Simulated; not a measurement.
# I2Na2O4H8, PBE: a self-consistent calculation at fixed positions

Program: an electronic-structure code (development build), plane waves with its own PAW datasets. The cell comes from a database entry, at a slightly scaled volume.

## Input

Lengths are in Å, energies in eV and positions fractional. Keys for the starting density, mixing and convergence are left out.

```yaml
crystal:
  lattice:
    - [5.980178, 0.0, 0.0]
    - [-2.977007, 6.475461, 0.0]
    - [-1.04247, -3.104129, 6.349996]
  atoms:
    - { symbol: I, position: [0.13488, 0.877, 0.22314] }
    - { symbol: I, position: [0.86512, 0.123, 0.77686] }
    - { symbol: Na, position: [0.81825, 0.64198, 0.48136] }
    - { symbol: Na, position: [0.18175, 0.35802, 0.51864] }
    - { symbol: O, position: [0.38251, 0.51221, 0.2879] }
    - { symbol: O, position: [0.61749, 0.48779, 0.7121] }
    - { symbol: O, position: [0.21524, 0.7204, 0.71123] }
    - { symbol: O, position: [0.78476, 0.2796, 0.28877] }
    - { symbol: H, position: [0.382028, 0.848174, 0.733314] }
    - { symbol: H, position: [0.617972, 0.151826, 0.266686] }
    - { symbol: H, position: [0.210063, 0.74433, 0.852573] }
    - { symbol: H, position: [0.789937, 0.25567, 0.147427] }
    - { symbol: H, position: [0.274529, 0.378016, 0.152909] }
    - { symbol: H, position: [0.725471, 0.621984, 0.847091] }
    - { symbol: H, position: [0.34703, 0.632456, 0.283509] }
    - { symbol: H, position: [0.65297, 0.367544, 0.716491] }
kpoints:
  mp_grid: { grid: [4, 3, 3], shift: [0.5, 0.0, 0.5] }
magnetization:
  spin_polarized: false
scf:
  occupations: { method: fermi_dirac }
  lower_state_search: "off"
hamiltonian:
  pseudopotentials: { kind: paw }
  xc: pbe
basis:
  ecutwfc: 420
```

## Result

- Free energy: -20402.9539 eV per cell, -1275.1846 eV per atom (its zero depends on the PAW datasets)
- Energy extrapolated to zero smearing: -20402.9539 eV per cell
- Valence electrons: 84
- k-points at the start of the run: 18
- Spin: not polarised

Electrons near each atom are the smooth valence density's integral over a sphere (radii in Å: I 1.40, Na 1.40, O 0.95, H 0.66). The spheres may overlap, only waves up to 11 Å⁻¹ are summed, and the values aren't ionic charges.

| Atom | Electrons |
|---|---|
| I 1 | 15.13 |
| I 2 | 15.13 |
| Na 3 | 8.31 |
| Na 4 | 8.31 |
| O 5 | 5.99 |
| O 6 | 5.99 |
| O 7 | 6.00 |
| O 8 | 6.00 |
| H 9 | 1.03 |
| H 10 | 1.03 |
| H 11 | 1.03 |
| H 12 | 1.03 |
| H 13 | 1.03 |
| H 14 | 1.03 |
| H 15 | 1.03 |
| H 16 | 1.03 |

Long-wave Fourier components of the smooth valence density, as its integral over the cell times exp(-iG·r), in electrons:

| h k l | d, Å | Re | Im |
|---|---|---|---|
| 0 0 1 | 6.350 | -15.3 | 0.00 |
| 0 1 0 | 5.818 | -3.83 | 0.00 |
| 0 1 -1 | 5.719 | 6.75 | 0.00 |
| 1 -1 0 | 5.416 | 0.12 | 0.00 |
| 1 0 0 | 5.123 | 17.6 | 0.00 |
| 1 0 -1 | 4.855 | 14.0 | 0.00 |
| 1 -1 1 | 4.241 | -23.3 | 0.00 |
| 1 -1 -1 | 4.010 | 10.8 | 0.00 |
| 0 1 1 | 3.578 | 21.0 | 0.00 |
| 0 1 -2 | 3.509 | -18.5 | 0.00 |
| 1 1 -1 | 3.497 | 11.7 | 0.00 |
| 1 0 1 | 3.463 | -14.3 | 0.00 |
| 1 -2 1 | 3.392 | -22.6 | 0.00 |
| 1 -2 0 | 3.349 | -35.3 | 0.00 |

This state isn't known to be the ground state.
